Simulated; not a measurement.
# In8Pt2Yb2, PBE: a self-consistent calculation at fixed positions

Program: an electronic-structure code (development build), plane waves with its own PAW datasets. The cell matches entry 1536986 of the Crystallography Open Database, at 0.990 times its volume per atom.

## Input

Lengths are in Å, energies in eV and positions fractional. Keys for the starting density, mixing and convergence are left out.

```yaml
crystal:
  lattice:
    - [4.430751, 0.0, 0.0]
    - [2.215376, -8.248474, 0.0]
    - [0.0, 0.0, -7.491907]
  atoms:
    - { symbol: In, position: [0.5, 0.0, 0.0] }
    - { symbol: In, position: [0.5, 0.0, 0.5] }
    - { symbol: Pt, position: [0.77375, 0.4525, 0.75] }
    - { symbol: Pt, position: [0.22625, 0.5475, 0.25] }
    - { symbol: In, position: [0.31762, 0.36476, 0.95174] }
    - { symbol: In, position: [0.68238, 0.63524, 0.45174] }
    - { symbol: In, position: [0.68238, 0.63524, 0.04826] }
    - { symbol: In, position: [0.31762, 0.36476, 0.54826] }
    - { symbol: Yb, position: [0.12919, 0.74162, 0.75] }
    - { symbol: Yb, position: [0.87081, 0.25838, 0.25] }
    - { symbol: In, position: [0.93584, 0.12832, 0.75] }
    - { symbol: In, position: [0.06416, 0.87168, 0.25] }
kpoints:
  mp_grid: { grid: [4, 3, 3], shift: [0.0, 0.5, 0.0] }
magnetization:
  spin_polarized: false
scf:
  occupations: { method: fermi_dirac }
  lower_state_search: "off"
hamiltonian:
  pseudopotentials: { kind: paw }
  xc: pbe
basis:
  ecutwfc: 420
```

## Result

- Free energy: -97424.3295 eV per cell, -8118.6941 eV per atom (its zero depends on the PAW datasets)
- Energy extrapolated to zero smearing: -97424.2081 eV per cell
- Valence electrons: 188
- k-points at the start of the run: 14
- Spin: not polarised

Electrons near each atom are the smooth valence density's integral over a sphere (radii in Å: In 1.40, Pt 1.40, Yb 1.40). The spheres may overlap, only waves up to 11 Å⁻¹ are summed, and the values aren't ionic charges.

| Atom | Electrons |
|---|---|
| In 1 | 11.47 |
| In 2 | 11.47 |
| Pt 3 | 17.13 |
| Pt 4 | 17.13 |
| In 5 | 11.61 |
| In 6 | 11.61 |
| In 7 | 11.61 |
| In 8 | 11.61 |
| Yb 9 | 22.00 |
| Yb 10 | 22.00 |
| In 11 | 11.53 |
| In 12 | 11.53 |

Long-wave Fourier components of the smooth valence density, as its integral over the cell times exp(-iG·r), in electrons:

| h k l | d, Å | Re | Im |
|---|---|---|---|
| 0 1 0 | 8.248 | -25.6 | 0.00 |
| 0 1 1 | 5.546 | -7.51 | 0.00 |
| 0 1 -1 | 5.546 | 7.51 | 0.00 |
| 1 0 0 | 4.279 | 13.3 | 0.00 |
| 1 1 0 | 4.279 | 13.3 | 0.00 |
| 0 2 0 | 4.124 | -1.98 | 0.00 |
| 0 0 2 | 3.746 | -33.3 | 0.00 |
| 1 0 1 | 3.716 | 3.75 | 0.00 |
| 1 0 -1 | 3.716 | -3.75 | 0.00 |
| 1 1 1 | 3.716 | -3.75 | 0.00 |
| 1 1 -1 | 3.716 | 3.75 | 0.00 |
| 0 2 1 | 3.613 | -3.24 | 0.00 |
| 0 2 -1 | 3.613 | 3.24 | 0.00 |
| 1 -1 0 | 3.450 | -15.9 | 0.00 |

This state isn't known to be the ground state.
